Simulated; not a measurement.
# GeSe, PBE0: a self-consistent calculation at fixed positions

Program: an electronic-structure code (development build), plane waves with its own PAW datasets. The cell is a known structure type with other elements put in, at an estimated volume. It was generated, and needn't be a real material.

## Input

Lengths are in Å, energies in eV and positions fractional. Keys for the starting density, mixing and convergence are left out.

```yaml
crystal:
  lattice:
    - [0.0, 2.779867, 2.779867]
    - [2.779867, 0.0, 2.779867]
    - [2.779867, 2.779867, 0.0]
  atoms:
    - { symbol: Ge, position: [0.0, 0.0, 0.0] }
    - { symbol: Se, position: [0.5, 0.5, 0.5] }
kpoints:
  mp_grid: { grid: [3, 3, 3], shift: [0, 0, 0] }
magnetization:
  spin_polarized: false
scf:
  occupations: { method: fermi_dirac }
hamiltonian:
  pseudopotentials: { kind: paw }
  xc: pbe0
basis:
  ecutwfc: 420
```

## Result

The hybrid ran on the mesh above. Its free energy and density were then corrected to a 6×6×6 mesh, by adding the change that a PBE run showed between the two meshes.

- Free energy: -9766.5642 eV per cell, -4883.2821 eV per atom (its zero depends on the PAW datasets)
- Valence electrons: 30
- k-points at the start of the run: 4
- Spin: not polarised

Electrons near each atom are the smooth valence density's integral over a sphere (radii in Å: Ge 1.40, Se 1.40). The spheres may overlap, only waves up to 11 Å⁻¹ are summed, and the values aren't ionic charges.

| Atom | Electrons |
|---|---|
| Ge 1 | 12.48 |
| Se 2 | 14.96 |

Long-wave Fourier components of the smooth valence density, as its integral over the cell times exp(-iG·r), in electrons:

| h k l | d, Å | Re | Im |
|---|---|---|---|
| 0 0 1 | 3.210 | -1.42 | 0.00 |
| 0 1 0 | 3.210 | -1.42 | 0.00 |
| 1 0 0 | 3.210 | -1.42 | 0.00 |
| 1 1 1 | 3.210 | -1.42 | 0.00 |
| 0 1 1 | 2.780 | 19.5 | 0.00 |
| 1 0 1 | 2.780 | 19.5 | 0.00 |
| 1 1 0 | 2.780 | 19.5 | 0.00 |
| 0 1 -1 | 1.966 | 14.8 | 0.00 |
| 1 0 -1 | 1.966 | 14.8 | 0.00 |
| 1 1 2 | 1.966 | 14.8 | 0.00 |
| 1 -1 0 | 1.966 | 14.8 | 0.00 |
| 1 2 1 | 1.966 | 14.8 | 0.00 |
| 2 1 1 | 1.966 | 14.8 | 0.00 |
| 0 1 2 | 1.676 | -0.10 | 0.00 |

This state isn't known to be the ground state.
